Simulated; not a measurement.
# NbIr3, a composed functional: a self-consistent calculation at fixed positions

Program: an electronic-structure code (development build), plane waves with its own PAW datasets. The cell matches entry 1538111 of the Crystallography Open Database, at 0.964 times its volume per atom.

## Input

Lengths are in Å, energies in eV and positions fractional. Keys for the starting density, mixing and convergence are left out.

```yaml
crystal:
  lattice:
    - [3.84260251, 0.0, 0.0]
    - [0.0, 3.84260251, 0.0]
    - [0.0, 0.0, 3.84260251]
  atoms:
    - { symbol: Nb, position: [0.0, 0.0, 0.0] }
    - { symbol: Ir, position: [0.0, 0.5, 0.5] }
    - { symbol: Ir, position: [0.5, 0.0, 0.5] }
    - { symbol: Ir, position: [0.5, 0.5, 0.0] }
kpoints:
  mp_grid: { grid: [5, 5, 5], shift: [0.5, 0.5, 0.5] }
magnetization:
  spin_polarized: false
scf:
  occupations: { method: cold, width: 0.2413 }
  lower_state_search: "off"
hamiltonian:
  pseudopotentials: { kind: paw }
  xc: { exchange: { slater: 0.65, rpbe: 0.35 }, correlation: pbe }
basis:
  ecutwfc: 420
```

## Result

- Free energy: -39571.7283 eV per cell, -9892.9321 eV per atom (its zero depends on the PAW datasets)
- Energy extrapolated to zero smearing: -39571.7363 eV per cell
- Valence electrons: 64
- k-points at the start of the run: 10
- Spin: not polarised

Electrons near each atom are the smooth valence density's integral over a sphere (radii in Å: Nb 1.40, Ir 1.40). The spheres may overlap, only waves up to 11 Å⁻¹ are summed, and the values aren't ionic charges.

| Atom | Electrons |
|---|---|
| Nb 1 | 11.73 |
| Ir 2 | 16.33 |
| Ir 3 | 16.33 |
| Ir 4 | 16.33 |

Long-wave Fourier components of the smooth valence density, as its integral over the cell times exp(-iG·r), in electrons:

| h k l | d, Å | Re | Im |
|---|---|---|---|
| 0 0 1 | 3.843 | -3.58 | 0.00 |
| 0 1 0 | 3.843 | -3.58 | 0.00 |
| 1 0 0 | 3.843 | -3.58 | 0.00 |
| 0 1 1 | 2.717 | -2.93 | 0.00 |
| 0 1 -1 | 2.717 | -2.93 | 0.00 |
| 1 0 1 | 2.717 | -2.93 | 0.00 |
| 1 0 -1 | 2.717 | -2.93 | 0.00 |
| 1 1 0 | 2.717 | -2.93 | 0.00 |
| 1 -1 0 | 2.717 | -2.93 | 0.00 |
| 1 1 1 | 2.219 | 24.6 | 0.00 |
| 1 1 -1 | 2.219 | 24.6 | 0.00 |
| 1 -1 1 | 2.219 | 24.6 | 0.00 |
| 1 -1 -1 | 2.219 | 24.6 | 0.00 |
| 0 0 2 | 1.921 | 19.0 | 0.00 |

This state isn't known to be the ground state.
